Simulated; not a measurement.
# La2Si4Al2, a composed functional: a self-consistent calculation at fixed positions

Program: an electronic-structure code (development build), plane waves with its own PAW datasets. The cell is strained, with displaced atoms. It was generated, and needn't be a real material.

## Input

Lengths are in Å, energies in eV and positions fractional. Keys for the starting density, mixing and convergence are left out.

```yaml
crystal:
  lattice:
    - [2.086892, 3.664543, 0.00759]
    - [-2.115311, 3.680951, -0.031382]
    - [0.106226, -0.037442, 11.783339]
  atoms:
    - { symbol: La, position: [0.983734, 0.010636, 0.185282] }
    - { symbol: La, position: [0.0097, 0.005604, 0.816207] }
    - { symbol: Si, position: [0.331875, 0.352584, 0.989099] }
    - { symbol: Si, position: [0.670615, 0.659631, 0.003549] }
    - { symbol: Si, position: [0.293119, 0.33777, 0.359004] }
    - { symbol: Si, position: [0.657113, 0.651847, 0.632604] }
    - { symbol: Al, position: [0.304566, 0.320433, 0.574933] }
    - { symbol: Al, position: [0.666662, 0.65024, 0.412661] }
kpoints:
  mp_grid: { grid: [5, 5, 2], shift: [0.0, 0.0, 0.0] }
magnetization:
  spin_polarized: false
scf:
  occupations: { method: fermi_dirac }
  lower_state_search: "off"
hamiltonian:
  pseudopotentials: { kind: paw }
  xc:
    exchange: { pbe: { weight: 1.0, kappa: 1.262, mu: 0.1814 } }
    correlation: lda
basis:
  ecutwfc: 420
```

## Result

- Free energy: -16240.2241 eV per cell, -2030.0280 eV per atom (its zero depends on the PAW datasets)
- Energy extrapolated to zero smearing: -16240.1577 eV per cell
- Valence electrons: 44
- k-points at the start of the run: 26
- Spin: not polarised

Electrons near each atom are the smooth valence density's integral over a sphere (radii in Å: La 1.40, Si 1.40, Al 1.40). The spheres may overlap, only waves up to 11 Å⁻¹ are summed, and the values aren't ionic charges.

| Atom | Electrons |
|---|---|
| La 1 | 8.23 |
| La 2 | 8.23 |
| Si 3 | 3.47 |
| Si 4 | 3.47 |
| Si 5 | 3.54 |
| Si 6 | 3.48 |
| Al 7 | 2.14 |
| Al 8 | 2.16 |

Long-wave Fourier components of the smooth valence density, as the integral over the cell of the density times exp(-iG·r), in electrons:

| h k l | d, Å | Re | Im |
|---|---|---|---|
| 0 0 1 | 11.782 | 5.97 | -0.18 |
| 0 0 2 | 5.891 | -4.06 | 0.48 |
| 0 0 3 | 3.927 | -3.91 | 0.71 |
| 1 1 0 | 3.673 | 6.15 | -0.84 |
| 0 1 0 | 3.659 | 5.67 | -0.63 |
| 1 0 0 | 3.635 | 6.62 | -0.08 |
| 0 1 -1 | 3.514 | 5.65 | -0.04 |
| 1 1 -1 | 3.513 | 2.75 | 0.05 |
| 1 1 1 | 3.500 | 6.52 | 0.64 |
| 1 0 1 | 3.486 | 3.33 | -0.02 |
| 0 1 1 | 3.476 | 2.73 | -0.05 |
| 1 0 -1 | 3.461 | 4.54 | 0.56 |
| 0 1 -2 | 3.135 | -8.79 | 0.44 |
| 1 1 -2 | 3.125 | -5.91 | 0.43 |

This state isn't known to be the ground state.
